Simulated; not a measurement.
# Sr3Er4O9, PBE: a self-consistent calculation at fixed positions

Program: an electronic-structure code (development build), plane waves with its own PAW datasets. The cell is a known structure type with other elements put in, at an estimated volume. It was generated, and needn't be a real material.

## Input

Lengths are in Å, energies in eV and positions fractional. Keys for the starting density, mixing and convergence are left out.

```yaml
crystal:
  lattice:
    - [2.952841, 5.114469, 0.0]
    - [-2.952841, 5.114469, 0.0]
    - [0.0, -3.409643, 8.111335]
  atoms:
    - { symbol: Sr, position: [0.0, 0.0, 0.0] }
    - { symbol: Sr, position: [0.1633, 0.1633, 0.4899] }
    - { symbol: Sr, position: [0.5767, 0.5767, 0.7301] }
    - { symbol: Er, position: [0.429, 0.429, 0.287] }
    - { symbol: Er, position: [0.8615, 0.8615, 0.5845] }
    - { symbol: Er, position: [0.7425, 0.7425, 0.2275] }
    - { symbol: Er, position: [0.2992, 0.2992, 0.8976] }
    - { symbol: O, position: [0.146, 0.015, 0.747] }
    - { symbol: O, position: [0.586, 0.146, 0.747] }
    - { symbol: O, position: [0.015, 0.586, 0.747] }
    - { symbol: O, position: [0.131, 0.564, 0.417] }
    - { symbol: O, position: [0.722, 0.131, 0.417] }
    - { symbol: O, position: [0.564, 0.722, 0.417] }
    - { symbol: O, position: [0.039, 0.44, 0.09] }
    - { symbol: O, position: [0.611, 0.039, 0.09] }
    - { symbol: O, position: [0.44, 0.611, 0.09] }
kpoints:
  mp_grid: { grid: [4, 4, 3], shift: [0.5, 0.5, 0.5] }
magnetization:
  spin_polarized: false
scf:
  occupations: { method: fermi_dirac }
  lower_state_search: "off"
hamiltonian:
  pseudopotentials: { kind: paw }
  xc: pbe
basis:
  ecutwfc: 420
```

## Result

- Free energy: -64106.5217 eV per cell, -4006.6576 eV per atom (its zero depends on the PAW datasets)
- Energy extrapolated to zero smearing: -64105.4446 eV per cell
- Valence electrons: 172
- k-points at the start of the run: 24
- Spin: not polarised

Electrons near each atom are the smooth valence density's integral over a sphere (radii in Å: Sr 1.40, Er 1.40, O 0.95). The spheres may overlap, only waves up to 11 Å⁻¹ are summed, and the values aren't ionic charges.

| Atom | Electrons |
|---|---|
| Sr 1 | 8.07 |
| Sr 2 | 8.07 |
| Sr 3 | 8.01 |
| Er 4 | 20.44 |
| Er 5 | 20.48 |
| Er 6 | 20.39 |
| Er 7 | 20.34 |
| O 8 | 5.69 |
| O 9 | 5.69 |
| O 10 | 5.69 |
| O 11 | 5.72 |
| O 12 | 5.72 |
| O 13 | 5.72 |
| O 14 | 5.67 |
| O 15 | 5.67 |
| O 16 | 5.67 |

Long-wave Fourier components of the smooth valence density, as its integral over the cell times exp(-iG·r), in electrons:

| h k l | d, Å | Re | Im |
|---|---|---|---|
| 0 0 1 | 8.111 | -4.84 | -9.97 |
| 0 1 0 | 5.005 | -8.89 | 5.88 |
| 1 1 -1 | 5.005 | -8.89 | -5.88 |
| 1 0 0 | 5.005 | -8.89 | 5.88 |
| 0 1 -1 | 4.715 | -22.2 | -39.2 |
| 1 1 0 | 4.715 | -22.2 | 39.2 |
| 1 0 -1 | 4.715 | -22.2 | -39.2 |
| 0 0 2 | 4.056 | -13.1 | 2.28 |
| 0 1 1 | 3.915 | 5.48 | 1.80 |
| 1 0 1 | 3.915 | 5.48 | 1.80 |
| 1 1 -2 | 3.915 | 5.48 | -1.80 |
| 0 1 -2 | 3.526 | -7.16 | 5.85 |
| 1 0 -2 | 3.526 | -7.16 | 5.85 |
| 1 1 1 | 3.526 | -7.16 | -5.85 |

This state isn't known to be the ground state.
